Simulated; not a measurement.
# DyRu, r2SCAN +U: a self-consistent calculation at fixed positions

Program: an electronic-structure code (development build), plane waves with its own PAW datasets. The cell is disordered. It was generated, and needn't be a real material.

## Input

Lengths are in Å, energies in eV and positions fractional. Keys for the starting density, mixing and convergence are left out.

```yaml
crystal:
  lattice:
    - [2.921395, -0.525297, -0.143097]
    - [0.99666, 4.090519, 0.178161]
    - [0.506217, -0.242342, 3.323338]
  atoms:
    - { symbol: Dy, position: [0.491184, 0.338636, 0.89694] }
    - { symbol: Ru, position: [0.044746, 0.91133, 0.410856] }
kpoints:
  mp_grid: { grid: [6, 4, 5], shift: [0.0, 0.5, 0.0] }
magnetization:
  spin_polarized: false
scf:
  occupations: { method: fermi_dirac, width: 0.1234 }
hamiltonian:
  pseudopotentials: { kind: paw }
  xc: r2scan
  hubbard:
    projectors: all-electron-ortho-atomic
    sites: [{ species: Dy, l: f, u_eff: 4.74 }]
basis:
  ecutwfc: 500
```

## Result

- Free energy: -16502.0625 eV per cell, -8251.0312 eV per atom (its zero depends on the PAW datasets)
- Energy extrapolated to zero smearing: -16501.9543 eV per cell
- Valence electrons: 36
- k-points at the start of the run: 60
- Spin: not polarised

Electrons near each atom are the smooth valence density's integral over a sphere (radii in Å: Dy 1.40, Ru 1.40). The spheres may overlap, only waves up to 11 Å⁻¹ are summed, and the values aren't ionic charges.

| Atom | Electrons |
|---|---|
| Dy 1 | 18.08 |
| Ru 2 | 15.05 |

Eigenvalues of the Hubbard occupation matrices (for one spin):

- Dy 1 4f: 0.01 0.01 0.77 0.99 1.00 1.00 1.00

Long-wave Fourier components of the smooth valence density, as its integral over the cell times exp(-iG·r), in electrons:

| h k l | d, Å | Re | Im |
|---|---|---|---|
| 0 1 0 | 4.207 | 2.36 | -6.59 |
| 0 0 1 | 3.349 | 1.84 | 2.57 |
| 1 0 0 | 2.948 | -3.32 | -3.33 |
| 0 1 1 | 2.621 | -2.69 | -18.9 |
| 0 1 -1 | 2.619 | -19.0 | -4.01 |
| 1 1 0 | 2.483 | 12.8 | 11.6 |
| 1 -1 0 | 2.350 | 10.9 | -13.8 |
| 1 0 1 | 2.348 | -15.0 | -8.71 |
| 0 2 0 | 2.103 | -1.33 | 13.7 |
| 1 0 -1 | 2.099 | -11.8 | 9.77 |
| 1 1 1 | 2.092 | -5.49 | 4.43 |
| 1 -1 1 | 2.010 | 2.69 | -1.04 |
| 1 1 -1 | 1.909 | 2.33 | 4.81 |
| 1 -1 -1 | 1.848 | -1.10 | -2.85 |

This state isn't known to be the ground state.
